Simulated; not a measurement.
# MgC6O6, a composed functional: a self-consistent calculation at fixed positions

Program: an electronic-structure code (development build), plane waves with its own PAW datasets. The system is an isolated atom, molecule or cluster in a periodic box.

## Input

Lengths are in Å, energies in eV and positions fractional. Keys for the starting density, mixing and convergence are left out.

```yaml
crystal:
  lattice:
    - [11.566214, 0.0, 0.0]
    - [0.0, 12.566669, 0.0]
    - [0.0, 0.0, 12.866349]
  atoms:
    - { symbol: Mg, position: [0.501453722, 0.498655489, 0.500817582] }
    - { symbol: C, position: [0.608197127, 0.488966101, 0.628159052] }
    - { symbol: O, position: [0.662695625, 0.48265214, 0.699109098] }
    - { symbol: C, position: [0.395428028, 0.607994159, 0.577826841] }
    - { symbol: O, position: [0.339193521, 0.665701933, 0.619422078] }
    - { symbol: C, position: [0.395577417, 0.508051985, 0.372409503] }
    - { symbol: O, position: [0.334713448, 0.514194265, 0.300890902] }
    - { symbol: C, position: [0.602931623, 0.395304262, 0.423260179] }
    - { symbol: O, position: [0.665286552, 0.332633293, 0.38307812] }
    - { symbol: C, position: [0.405152492, 0.377549325, 0.555360397] }
    - { symbol: O, position: [0.346943522, 0.308066314, 0.588101933] }
    - { symbol: C, position: [0.598230589, 0.62199507, 0.445398108] }
    - { symbol: O, position: [0.654204249, 0.691933686, 0.412580745] }
kpoints:
  mp_grid: { grid: [1, 1, 1], shift: [0.0, 0.0, 0.0] }
magnetization:
  spin_polarized: false
scf:
  occupations: { method: fermi_dirac }
  lower_state_search: "off"
hamiltonian:
  pseudopotentials: { kind: paw }
  xc:
    exchange: { pbe: { weight: 1.0, kappa: 0.476, mu: 0.1961 } }
    correlation: lda
basis:
  ecutwfc: 420
```

## Result

- Free energy: -6872.8568 eV per cell, -528.6813 eV per atom (its zero depends on the PAW datasets)
- Energy extrapolated to zero smearing: -6872.6669 eV per cell
- Valence electrons: 70
- k-points at the start of the run: 1
- Spin: not polarised

Electrons near each atom are the smooth valence density's integral over a sphere (radii in Å: Mg 1.40, C 1.06, O 0.95). The spheres may overlap, only waves up to 11 Å⁻¹ are summed, and the values aren't ionic charges.

| Atom | Electrons |
|---|---|
| Mg 1 | 10.22 |
| C 2 | 4.98 |
| O 3 | 6.03 |
| C 4 | 4.98 |
| O 5 | 6.03 |
| C 6 | 4.71 |
| O 7 | 5.94 |
| C 8 | 4.60 |
| O 9 | 5.89 |
| C 10 | 4.63 |
| O 11 | 5.90 |
| C 12 | 4.67 |
| O 13 | 5.92 |

Long-wave Fourier components of the smooth valence density, as its integral over the cell times exp(-iG·r), in electrons:

| h k l | d, Å | Re | Im |
|---|---|---|---|
| 0 0 1 | 12.866 | -51.5 | 0.12 |
| 0 1 0 | 12.567 | -50.7 | -0.30 |
| 1 0 0 | 11.566 | -46.7 | 0.27 |
| 0 1 1 | 8.990 | 36.0 | 0.15 |
| 0 1 -1 | 8.990 | 36.2 | 0.30 |
| 1 0 1 | 8.602 | 38.7 | -0.58 |
| 1 0 -1 | 8.602 | 33.6 | -0.07 |
| 1 1 0 | 8.510 | 36.0 | 0.01 |
| 1 -1 0 | 8.510 | 34.5 | -0.30 |
| 1 1 1 | 7.098 | -21.3 | 0.34 |
| 1 1 -1 | 7.098 | -30.3 | -0.20 |
| 1 -1 1 | 7.098 | -22.9 | 0.38 |
| 1 -1 -1 | 7.098 | -33.0 | 0.28 |
| 0 0 2 | 6.433 | 15.1 | -0.12 |

This state isn't known to be the ground state.
